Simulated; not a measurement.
# Co4F8, PBE: a self-consistent calculation at fixed positions

Program: an electronic-structure code (development build), plane waves with its own PAW datasets. The cell is a known structure type with other elements put in, at an estimated volume. It was generated, and needn't be a real material.

## Input

Lengths are in Å, energies in eV and positions fractional. Keys for the starting density, mixing and convergence are left out.

```yaml
crystal:
  lattice:
    - [4.576304, 0.0, 0.0]
    - [0.0, 4.576304, 0.0]
    - [0.0, 0.0, 4.576304]
  atoms:
    - { symbol: Co, position: [0.0, 0.0, 0.0], spin: 3.0 }
    - { symbol: Co, position: [0.5, 0.0, 0.5], spin: 3.0 }
    - { symbol: Co, position: [0.5, 0.5, 0.0], spin: 3.0 }
    - { symbol: Co, position: [0.0, 0.5, 0.5], spin: 3.0 }
    - { symbol: F, position: [0.3451, 0.3451, 0.3451], spin: 0.0 }
    - { symbol: F, position: [0.1549, 0.6549, 0.8451], spin: 0.0 }
    - { symbol: F, position: [0.8451, 0.1549, 0.6549], spin: 0.0 }
    - { symbol: F, position: [0.6549, 0.8451, 0.1549], spin: 0.0 }
    - { symbol: F, position: [0.6549, 0.6549, 0.6549], spin: 0.0 }
    - { symbol: F, position: [0.8451, 0.3451, 0.1549], spin: 0.0 }
    - { symbol: F, position: [0.1549, 0.8451, 0.3451], spin: 0.0 }
    - { symbol: F, position: [0.3451, 0.1549, 0.8451], spin: 0.0 }
kpoints:
  mp_grid: { grid: [4, 4, 4], shift: [0.0, 0.0, 0.0] }
magnetization:
  spin_polarized: true
scf:
  occupations: { method: tetrahedron }
hamiltonian:
  pseudopotentials: { kind: paw }
  xc: pbe
basis:
  ecutwfc: 420
```

## Result

- Free energy: -26963.3225 eV per cell, -2246.9435 eV per atom (its zero depends on the PAW datasets)
- Valence electrons: 124
- k-points at the start of the run: 11
- Spin: collinear
- Total spin moment of the cell: about 4.0 μB

Electrons near each atom are the smooth valence density's integral over a sphere (radii in Å: Co 1.39, F 0.96). The spheres may overlap, only waves up to 11 Å⁻¹ are summed, and the values aren't ionic charges. The spin moments are the program's own, from other spheres that don't overlap.

| Atom | Electrons | Spin moment, μB |
|---|---|---|
| Co 1 | 18.05 | 0.88 |
| Co 2 | 18.05 | 0.88 |
| Co 3 | 18.05 | 0.88 |
| Co 4 | 18.05 | 0.88 |
| F 5 | 6.85 | 0.02 |
| F 6 | 6.85 | 0.02 |
| F 7 | 6.85 | 0.02 |
| F 8 | 6.85 | 0.02 |
| F 9 | 6.85 | 0.02 |
| F 10 | 6.85 | 0.02 |
| F 11 | 6.85 | 0.02 |
| F 12 | 6.85 | 0.02 |

Long-wave Fourier components of the smooth valence density, as the integral over the cell of the density times exp(-iG·r), in electrons:

| h k l | d, Å | Re | Im |
|---|---|---|---|
| 1 1 1 | 2.642 | 39.7 | 0.00 |
| 1 1 -1 | 2.642 | 39.7 | 0.00 |
| 1 -1 1 | 2.642 | 39.7 | 0.00 |
| 1 -1 -1 | 2.642 | 39.7 | 0.00 |
| 0 0 2 | 2.288 | 29.6 | 0.00 |
| 0 2 0 | 2.288 | 29.6 | 0.00 |
| 2 0 0 | 2.288 | 29.6 | 0.00 |
| 0 2 1 | 2.047 | 25.0 | 0.00 |
| 0 2 -1 | 2.047 | -25.0 | 0.00 |
| 1 0 2 | 2.047 | 25.0 | 0.00 |
| 1 0 -2 | 2.047 | -25.0 | 0.00 |
| 2 1 0 | 2.047 | 25.0 | 0.00 |
| 2 -1 0 | 2.047 | -25.0 | 0.00 |
| 1 1 2 | 1.868 | -12.8 | 0.00 |

A later search on this cell and these settings reached a state 1.5 meV per atom lower, so the state above isn't the ground state.
